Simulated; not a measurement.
# Ag2As2Mg2, PBE: a self-consistent calculation at fixed positions

Program: an electronic-structure code (development build), plane waves with its own PAW datasets. The cell is a crystal's, with a point defect. It was generated, and needn't be a real material.

## Input

Lengths are in Å, energies in eV and positions fractional. Keys for the starting density, mixing and convergence are left out.

```yaml
crystal:
  lattice:
    - [-3.073034, 0.017414, 3.200859]
    - [3.00715, 0.008547, 3.134975]
    - [-0.008867, 6.248597, 0.025961]
  atoms:
    - { symbol: Ag, position: [0.999691, 0.557261, 0.248089] }
    - { symbol: Ag, position: [0.487447, 0.92852, 0.753661] }
    - { symbol: As, position: [0.025189, 0.034734, 0.996044] }
    - { symbol: Mg, position: [0.560519, 0.483269, 0.467163] }
    - { symbol: As, position: [0.053078, 0.955269, 0.498729] }
    - { symbol: Mg, position: [0.452629, 0.509657, 0.98715] }
kpoints:
  mp_grid: { grid: [4, 4, 3], shift: [0.5, 0.5, 0.5] }
magnetization:
  spin_polarized: false
scf:
  occupations: { method: fermi_dirac }
  lower_state_search: "off"
hamiltonian:
  pseudopotentials: { kind: paw }
  xc: pbe
basis:
  ecutwfc: 420
```

## Result

- Free energy: -28739.9198 eV per cell, -4789.9866 eV per atom (its zero depends on the PAW datasets)
- Energy extrapolated to zero smearing: -28739.8657 eV per cell
- Valence electrons: 88
- k-points at the start of the run: 24
- Spin: not polarised

Electrons near each atom are the smooth valence density's integral over a sphere (radii in Å: Ag 1.40, As 1.40, Mg 1.40). The spheres may overlap, only waves up to 11 Å⁻¹ are summed, and the values aren't ionic charges.

| Atom | Electrons |
|---|---|
| Ag 1 | 18.38 |
| Ag 2 | 18.30 |
| As 3 | 14.00 |
| Mg 4 | 9.06 |
| As 5 | 14.09 |
| Mg 6 | 9.14 |

Long-wave Fourier components of the smooth valence density, as the integral over the cell of the density times exp(-iG·r), in electrons:

| h k l | d, Å | Re | Im |
|---|---|---|---|
| 0 0 1 | 6.248 | 0.76 | -0.88 |
| 1 0 0 | 4.433 | 8.25 | -6.48 |
| 0 1 0 | 4.340 | 6.72 | 12.5 |
| 1 0 1 | 3.629 | 1.88 | -30.4 |
| 1 0 -1 | 3.603 | -1.98 | 24.0 |
| 0 1 1 | 3.571 | -1.14 | 22.9 |
| 0 1 -1 | 3.559 | 1.47 | -30.9 |
| 1 1 0 | 3.167 | 10.5 | -6.72 |
| 0 0 2 | 3.124 | 8.36 | 5.03 |
| 1 -1 0 | 3.040 | 7.54 | -5.85 |
| 1 1 1 | 2.834 | 9.05 | 0.58 |
| 1 1 -1 | 2.816 | -10.7 | 0.14 |
| 1 -1 1 | 2.736 | -7.57 | 11.0 |
| 1 -1 -1 | 2.730 | 11.1 | 12.0 |

This state isn't known to be the ground state.
